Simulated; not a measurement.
# BaAg2Se2, PBE: a self-consistent calculation at fixed positions

Program: an electronic-structure code (development build), plane waves with its own PAW datasets. The cell is a known structure type with other elements put in, then strained and with its atoms displaced. It was generated, and needn't be a real material.

## Input

Lengths are in Å, energies in eV and positions fractional. Keys for the starting density, mixing and convergence are left out.

```yaml
crystal:
  lattice:
    - [4.377779, -0.156342, 0.06585]
    - [-2.324286, 3.934406, -0.197957]
    - [0.108008, -0.312565, 7.438679]
  atoms:
    - { symbol: Ba, position: [0.996825, 0.006848, 0.999352] }
    - { symbol: Ag, position: [0.335532, 0.665815, 0.621422] }
    - { symbol: Ag, position: [0.67295, 0.323291, 0.369647] }
    - { symbol: Se, position: [0.326193, 0.655756, 0.251585] }
    - { symbol: Se, position: [0.675629, 0.342496, 0.746498] }
kpoints:
  mp_grid: { grid: [5, 5, 3], shift: [0.0, 0.0, 0.0] }
magnetization:
  spin_polarized: false
scf:
  occupations: { method: fermi_dirac, width: 0.064 }
  lower_state_search: "off"
hamiltonian:
  pseudopotentials: { kind: paw }
  xc: pbe
basis:
  ecutwfc: 420
```

## Result

- Free energy: -32072.9034 eV per cell, -6414.5807 eV per atom (its zero depends on the PAW datasets)
- Energy extrapolated to zero smearing: -32072.9033 eV per cell
- Valence electrons: 80
- k-points at the start of the run: 38
- Spin: not polarised

Electrons near each atom are the smooth valence density's integral over a sphere (radii in Å: Ba 1.40, Ag 1.40, Se 1.40). The spheres may overlap, only waves up to 11 Å⁻¹ are summed, and the values aren't ionic charges.

| Atom | Electrons |
|---|---|
| Ba 1 | 7.43 |
| Ag 2 | 18.02 |
| Ag 3 | 18.04 |
| Se 4 | 15.14 |
| Se 5 | 15.11 |

Long-wave Fourier components of the smooth valence density, as its integral over the cell times exp(-iG·r), in electrons:

| h k l | d, Å | Re | Im |
|---|---|---|---|
| 0 0 1 | 7.417 | -17.2 | -0.66 |
| 1 -1 0 | 3.915 | -23.0 | 1.42 |
| 0 1 0 | 3.839 | -22.8 | -0.77 |
| 0 0 2 | 3.708 | -20.2 | -0.28 |
| 1 0 0 | 3.689 | -20.5 | 0.54 |
| 1 -1 1 | 3.559 | 19.4 | 0.40 |
| 0 1 -1 | 3.531 | 11.5 | -0.04 |
| 1 -1 -1 | 3.373 | 10.4 | -1.78 |
| 1 0 -1 | 3.328 | 17.4 | 0.24 |
| 0 1 1 | 3.299 | 15.5 | -0.43 |
| 1 0 1 | 3.279 | 9.49 | 0.13 |
| 0 1 -2 | 2.785 | -5.96 | 0.23 |
| 1 -1 2 | 2.784 | 33.0 | 0.12 |
| 1 0 -2 | 2.640 | 31.3 | -1.79 |

This state isn't known to be the ground state.
